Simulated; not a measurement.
# Sb2Cd2Br2Se4, a composed functional: a self-consistent calculation at fixed positions

Program: an electronic-structure code (development build), plane waves with its own PAW datasets. The cell is a known structure type with other elements put in, at an estimated volume. It was generated, and needn't be a real material.

## Input

Lengths are in Å, energies in eV and positions fractional. Keys for the starting density, mixing and convergence are left out.

```yaml
crystal:
  lattice:
    - [0.0, 4.021266, 0.0]
    - [6.617544, -2.010633, 0.0]
    - [0.191447, 0.0, -9.880989]
  atoms:
    - { symbol: Sb, position: [0.28673, 0.57346, 0.31185] }
    - { symbol: Sb, position: [0.71327, 0.42654, 0.68815] }
    - { symbol: Cd, position: [0.0, 0.0, 0.0] }
    - { symbol: Cd, position: [0.0, 0.0, 0.5] }
    - { symbol: Br, position: [0.36487, 0.72974, 0.92411] }
    - { symbol: Br, position: [0.63513, 0.27026, 0.07589] }
    - { symbol: Se, position: [0.35424, 0.70848, 0.54971] }
    - { symbol: Se, position: [0.64576, 0.29152, 0.45029] }
    - { symbol: Se, position: [0.91539, 0.83078, 0.25877] }
    - { symbol: Se, position: [0.08461, 0.16922, 0.74123] }
kpoints:
  mp_grid: { grid: [5, 3, 2], shift: [0.0, 0.5, 0.5] }
magnetization:
  spin_polarized: false
scf:
  occupations: { method: cold, width: 0.1411 }
  lower_state_search: "off"
hamiltonian:
  pseudopotentials: { kind: paw }
  xc: { exchange: { rpw86: 0.87, b88: 0.13 }, correlation: pbe }
basis:
  ecutwfc: 420
```

## Result

- Free energy: -57290.5448 eV per cell, -5729.0545 eV per atom (its zero depends on the PAW datasets)
- Energy extrapolated to zero smearing: -57290.5448 eV per cell
- Valence electrons: 148
- k-points at the start of the run: 15
- Spin: not polarised

Electrons near each atom are the smooth valence density's integral over a sphere (radii in Å: Sb 1.40, Cd 1.40, Br 1.40, Se 1.40). The spheres may overlap, only waves up to 11 Å⁻¹ are summed, and the values aren't ionic charges.

| Atom | Electrons |
|---|---|
| Sb 1 | 13.02 |
| Sb 2 | 13.02 |
| Cd 3 | 18.62 |
| Cd 4 | 18.73 |
| Br 5 | 6.04 |
| Br 6 | 6.04 |
| Se 7 | 15.08 |
| Se 8 | 15.08 |
| Se 9 | 15.07 |
| Se 10 | 15.07 |

Long-wave Fourier components of the smooth valence density, as its integral over the cell times exp(-iG·r), in electrons:

| h k l | d, Å | Re | Im |
|---|---|---|---|
| 0 0 1 | 9.881 | -30.0 | 0.00 |
| 0 1 0 | 6.616 | 18.0 | 0.00 |
| 0 1 1 | 5.548 | 34.6 | 0.00 |
| 0 1 -1 | 5.449 | -8.08 | 0.00 |
| 0 0 2 | 4.941 | 17.9 | 0.00 |
| 0 1 2 | 3.996 | 25.0 | 0.00 |
| 0 1 -2 | 3.922 | 28.1 | 0.00 |
| 1 0 0 | 3.848 | 26.9 | 0.00 |
| 1 -1 0 | 3.848 | 26.9 | 0.00 |
| 1 0 1 | 3.592 | 12.7 | 0.00 |
| 1 -1 -1 | 3.592 | 12.7 | 0.00 |
| 1 0 -1 | 3.579 | 7.43 | 0.00 |
| 1 -1 1 | 3.579 | 7.43 | 0.00 |
| 0 2 0 | 3.308 | 1.17 | 0.00 |

This state isn't known to be the ground state.
